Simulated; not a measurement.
# Cr, B3LYP: a self-consistent calculation at fixed positions

Program: an electronic-structure code (development build), plane waves with its own PAW datasets. The system is an isolated atom, molecule or cluster in a periodic box.

## Input

Lengths are in Å, energies in eV and positions fractional. Keys for the starting density, mixing and convergence are left out.

```yaml
crystal:
  lattice:
    - [10.250752, 0.0, 0.0]
    - [0.0, 10.67733, 0.0]
    - [0.0, 0.0, 10.219478]
  atoms:
    - { symbol: Cr, position: [0.5, 0.5, 0.5], spin: 6.0 }
kpoints:
  mp_grid: { grid: [1, 1, 1], shift: [0, 0, 0] }
magnetization:
  spin_polarized: true
scf:
  occupations: { method: gaussian, width: 0.0232 }
hamiltonian:
  pseudopotentials: { kind: paw }
  xc: b3lyp
basis:
  ecutwfc: 420
```

## Result

- Free energy: -3380.3221 eV per cell, -3380.3221 eV per atom (its zero depends on the PAW datasets)
- Valence electrons: 14
- k-points at the start of the run: 1
- Spin: collinear
- Total spin moment of the cell: about 6.0 μB

Electrons near each atom are the smooth valence density's integral over a sphere (radii in Å: Cr 1.40). The spheres may overlap, only waves up to 11 Å⁻¹ are summed, and the values aren't ionic charges. The spin moments are the program's own, from other spheres that don't overlap.

| Atom | Electrons | Spin moment, μB |
|---|---|---|
| Cr 1 | 12.80 | 6.00 |

Long-wave Fourier components of the smooth valence density, as its integral over the cell times exp(-iG·r), in electrons:

| h k l | d, Å | Re | Im |
|---|---|---|---|
| 0 1 0 | 10.677 | -13.4 | 0.00 |
| 1 0 0 | 10.251 | -13.4 | 0.00 |
| 0 0 1 | 10.220 | -13.4 | 0.00 |
| 1 1 0 | 7.395 | 12.9 | 0.00 |
| 1 -1 0 | 7.395 | 12.9 | 0.00 |
| 0 1 1 | 7.383 | 12.9 | 0.00 |
| 0 1 -1 | 7.383 | 12.9 | 0.00 |
| 1 0 1 | 7.237 | 12.9 | 0.00 |
| 1 0 -1 | 7.237 | 12.9 | 0.00 |
| 1 1 1 | 5.991 | -12.4 | 0.00 |
| 1 1 -1 | 5.991 | -12.4 | 0.00 |
| 1 -1 1 | 5.991 | -12.4 | 0.00 |
| 1 -1 -1 | 5.991 | -12.4 | 0.00 |
| 0 2 0 | 5.339 | 12.1 | 0.00 |

This state isn't known to be the ground state.
